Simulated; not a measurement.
# H4PtNa2, PBE: a self-consistent calculation at fixed positions

Program: an electronic-structure code (development build), plane waves with its own PAW datasets. The cell is strained, with displaced atoms. It was generated, and needn't be a real material.

## Input

Lengths are in Å, energies in eV and positions fractional. Keys for the starting density, mixing and convergence are left out.

```yaml
crystal:
  lattice:
    - [-2.743471, 2.682676, 3.522445]
    - [2.655682, -2.654685, 3.432716]
    - [2.697638, 2.608852, -3.500753]
  atoms:
    - { symbol: H, position: [0.233734, 0.214505, 0.463203] }
    - { symbol: H, position: [0.176523, 0.757803, 0.948489] }
    - { symbol: H, position: [0.757682, 0.746289, 0.528485] }
    - { symbol: H, position: [0.820393, 0.143865, 0.9861] }
    - { symbol: Pt, position: [0.024706, 0.021934, 0.008043] }
    - { symbol: Na, position: [0.757989, 0.237293, 0.49518] }
    - { symbol: Na, position: [0.189884, 0.748006, 0.443406] }
kpoints:
  mp_grid: { grid: [4, 4, 5], shift: [0.5, 0.5, 0.5] }
magnetization:
  spin_polarized: false
scf:
  occupations: { method: fermi_dirac }
  lower_state_search: "off"
hamiltonian:
  pseudopotentials: { kind: paw }
  xc: pbe
basis:
  ecutwfc: 420
```

## Result

- Free energy: -15559.3821 eV per cell, -2222.7689 eV per atom (its zero depends on the PAW datasets)
- Energy extrapolated to zero smearing: -15559.3820 eV per cell
- Valence electrons: 40
- k-points at the start of the run: 40
- Spin: not polarised

Electrons near each atom are the smooth valence density's integral over a sphere (radii in Å: H 0.66, Pt 1.40, Na 1.40). The spheres may overlap, only waves up to 11 Å⁻¹ are summed, and the values aren't ionic charges.

| Atom | Electrons |
|---|---|
| H 1 | 0.67 |
| H 2 | 0.74 |
| H 3 | 0.63 |
| H 4 | 1.18 |
| Pt 5 | 17.64 |
| Na 6 | 8.24 |
| Na 7 | 8.25 |

Long-wave Fourier components of the smooth valence density, as its integral over the cell times exp(-iG·r), in electrons:

| h k l | d, Å | Re | Im |
|---|---|---|---|
| 1 0 -1 | 4.293 | 13.9 | -1.56 |
| 1 0 0 | 4.226 | 17.7 | -1.65 |
| 0 1 -1 | 4.195 | 11.8 | -0.64 |
| 0 1 0 | 4.190 | 14.9 | -1.65 |
| 1 -1 0 | 3.795 | -0.43 | -1.62 |
| 0 0 1 | 3.731 | -1.07 | -3.13 |
| 1 1 -1 | 3.477 | 1.00 | -2.88 |
| 1 -1 -1 | 2.676 | 20.1 | 0.04 |
| 1 -1 1 | 2.645 | 18.5 | 3.12 |
| 2 0 -1 | 2.594 | 21.2 | -0.49 |
| 1 1 -2 | 2.559 | 21.1 | -4.06 |
| 0 2 -1 | 2.534 | 21.0 | -3.29 |
| 1 1 0 | 2.528 | 20.5 | 0.14 |
| 2 -1 -1 | 2.291 | 10.5 | -0.13 |

This state isn't known to be the ground state.
